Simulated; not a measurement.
# Pd4Se8, PBE: a self-consistent calculation at fixed positions

Program: an electronic-structure code (development build), plane waves with its own PAW datasets. The cell is a slab in vacuum. It was generated, and needn't be a real material.

## Input

Lengths are in Å, energies in eV and positions fractional. Keys for the starting density, mixing and convergence are left out.

```yaml
crystal:
  lattice:
    - [7.86846, 0.0, 0.0]
    - [0.006385, -5.997858, 0.0]
    - [0.0, 0.0, 21.38172421]
  atoms:
    - { symbol: Pd, position: [0.979807, 0.999828, 0.43141085] }
    - { symbol: Pd, position: [0.484454, 0.044126, 0.57627877] }
    - { symbol: Pd, position: [0.973076, 0.498117, 0.56113635] }
    - { symbol: Pd, position: [0.482951, 0.485491, 0.43669757] }
    - { symbol: Se, position: [0.381153, 0.146356, 0.4513768] }
    - { symbol: Se, position: [0.868957, 0.891287, 0.53582086] }
    - { symbol: Se, position: [0.61087, 0.420182, 0.60246424] }
    - { symbol: Se, position: [0.105936, 0.577592, 0.39753576] }
    - { symbol: Se, position: [0.588483, 0.906165, 0.4137592] }
    - { symbol: Se, position: [0.083224, 0.175534, 0.59008561] }
    - { symbol: Se, position: [0.416795, 0.62187, 0.53711616] }
    - { symbol: Se, position: [0.917785, 0.385679, 0.45172479] }
kpoints:
  mp_grid: { grid: [3, 3, 1], shift: [0.5, 0.0, 0.0] }
magnetization:
  spin_polarized: false
scf:
  occupations: { method: fermi_dirac }
  lower_state_search: "off"
hamiltonian:
  pseudopotentials: { kind: paw }
  xc: pbe
efield:
  axis: 3
  dipole_correction: true
basis:
  ecutwfc: 420
```

## Result

- Free energy: -71641.6620 eV per cell, -5970.1385 eV per atom (its zero depends on the PAW datasets)
- Energy extrapolated to zero smearing: -71641.5489 eV per cell
- Valence electrons: 200
- k-points at the start of the run: 5
- Spin: not polarised

Electrons near each atom are the smooth valence density's integral over a sphere (radii in Å: Pd 1.40, Se 1.40). The spheres may overlap, only waves up to 11 Å⁻¹ are summed, and the values aren't ionic charges.

| Atom | Electrons |
|---|---|
| Pd 1 | 17.16 |
| Pd 2 | 17.01 |
| Pd 3 | 17.38 |
| Pd 4 | 17.40 |
| Se 5 | 15.14 |
| Se 6 | 14.83 |
| Se 7 | 14.86 |
| Se 8 | 14.99 |
| Se 9 | 14.89 |
| Se 10 | 15.00 |
| Se 11 | 14.96 |
| Se 12 | 15.14 |

Long-wave Fourier components of the smooth valence density, as the integral over the cell of the density times exp(-iG·r), in electrons:

| h k l | d, Å | Re | Im |
|---|---|---|---|
| 0 0 1 | 21.382 | -178 | -1.41 |
| 0 0 2 | 10.691 | 121 | 2.93 |
| 1 0 0 | 7.869 | -0.46 | 3.03 |
| 1 0 1 | 7.384 | -4.61 | -6.65 |
| 1 0 -1 | 7.384 | 5.10 | 0.76 |
| 0 0 3 | 7.127 | -47.3 | -4.43 |
| 1 0 2 | 6.337 | 7.74 | 7.28 |
| 1 0 -2 | 6.337 | -7.07 | -1.91 |
| 0 1 0 | 5.998 | -8.58 | -12.8 |
| 0 1 1 | 5.775 | 16.9 | 9.46 |
| 0 1 -1 | 5.775 | -3.17 | 12.1 |
| 0 0 4 | 5.345 | -20.9 | 5.49 |
| 1 0 3 | 5.282 | -7.77 | -3.83 |
| 1 0 -3 | 5.282 | 5.58 | -0.67 |

This state isn't known to be the ground state.
